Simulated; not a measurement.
# O6Sn4K4, a composed functional: a self-consistent calculation at fixed positions

Program: an electronic-structure code (development build), plane waves with its own PAW datasets. The cell is a slab in vacuum. It was generated, and needn't be a real material.

## Input

Lengths are in Å, energies in eV and positions fractional. Keys for the starting density, mixing and convergence are left out.

```yaml
crystal:
  lattice:
    - [5.935678, 0.0, 0.0]
    - [2.860592, -5.186919, 0.0]
    - [0.0, 0.0, 25.48491606]
  atoms:
    - { symbol: O, position: [0.31098, 0.29798, 0.47581266] }
    - { symbol: O, position: [0.611588, 0.612659, 0.66429416] }
    - { symbol: O, position: [0.06809, 0.601705, 0.36392589] }
    - { symbol: O, position: [0.481941, 0.901481, 0.58444425] }
    - { symbol: O, position: [0.624531, 0.095418, 0.36901524] }
    - { symbol: O, position: [0.0214, 0.42671, 0.57098237] }
    - { symbol: Sn, position: [0.411592, 0.436736, 0.41390568] }
    - { symbol: Sn, position: [0.784713, 0.70439, 0.61883446] }
    - { symbol: Sn, position: [0.768556, 0.823276, 0.33353063] }
    - { symbol: Sn, position: [0.06432, 0.133367, 0.518863] }
    - { symbol: K, position: [0.100436, 0.16624, 0.37542889] }
    - { symbol: K, position: [0.413182, 0.416752, 0.58068429] }
    - { symbol: K, position: [0.769176, 0.77089, 0.47466821] }
    - { symbol: K, position: [0.102189, 0.100414, 0.66646938] }
kpoints:
  mp_grid: { grid: [4, 4, 1], shift: [0.0, 0.5, 0.0] }
magnetization:
  spin_polarized: false
scf:
  occupations: { method: gaussian, width: 0.2733 }
  lower_state_search: "off"
hamiltonian:
  pseudopotentials: { kind: paw }
  xc:
    exchange: { pbe: { weight: 1.0, kappa: 0.645, mu: 0.1248 } }
    correlation: pbesol
efield:
  axis: 3
  dipole_correction: true
basis:
  ecutwfc: 420
```

## Result

- Free energy: -33221.9224 eV per cell, -2372.9945 eV per atom (its zero depends on the PAW datasets)
- Energy extrapolated to zero smearing: -33221.8761 eV per cell
- Valence electrons: 128
- k-points at the start of the run: 8
- Spin: not polarised

Electrons near each atom are the smooth valence density's integral over a sphere (radii in Å: O 0.95, Sn 1.40, K 1.40). The spheres may overlap, only waves up to 11 Å⁻¹ are summed, and the values aren't ionic charges.

| Atom | Electrons |
|---|---|
| O 1 | 5.57 |
| O 2 | 5.66 |
| O 3 | 5.76 |
| O 4 | 5.65 |
| O 5 | 5.89 |
| O 6 | 5.67 |
| Sn 7 | 12.38 |
| Sn 8 | 13.33 |
| Sn 9 | 13.55 |
| Sn 10 | 12.09 |
| K 11 | 7.86 |
| K 12 | 7.91 |
| K 13 | 7.82 |
| K 14 | 7.81 |

Long-wave Fourier components of the smooth valence density, as its integral over the cell times exp(-iG·r), in electrons:

| h k l | d, Å | Re | Im |
|---|---|---|---|
| 0 0 1 | 25.485 | -97.6 | -2.74 |
| 0 0 2 | 12.742 | 30.4 | 1.85 |
| 0 0 3 | 8.495 | 24.6 | 2.90 |
| 0 0 4 | 6.371 | -36.6 | -8.28 |
| 1 0 0 | 5.198 | 5.06 | 5.58 |
| 0 1 0 | 5.187 | -3.47 | 0.99 |
| 1 1 0 | 5.106 | -29.0 | 0.87 |
| 0 0 5 | 5.097 | 14.3 | 10.4 |
| 1 0 1 | 5.093 | -2.20 | 0.23 |
| 1 0 -1 | 5.093 | -4.45 | 0.82 |
| 0 1 1 | 5.083 | 2.47 | 0.10 |
| 0 1 -1 | 5.083 | 6.67 | 8.44 |
| 1 1 1 | 5.006 | 46.7 | 1.26 |
| 1 1 -1 | 5.006 | -3.96 | -3.97 |

This state isn't known to be the ground state.
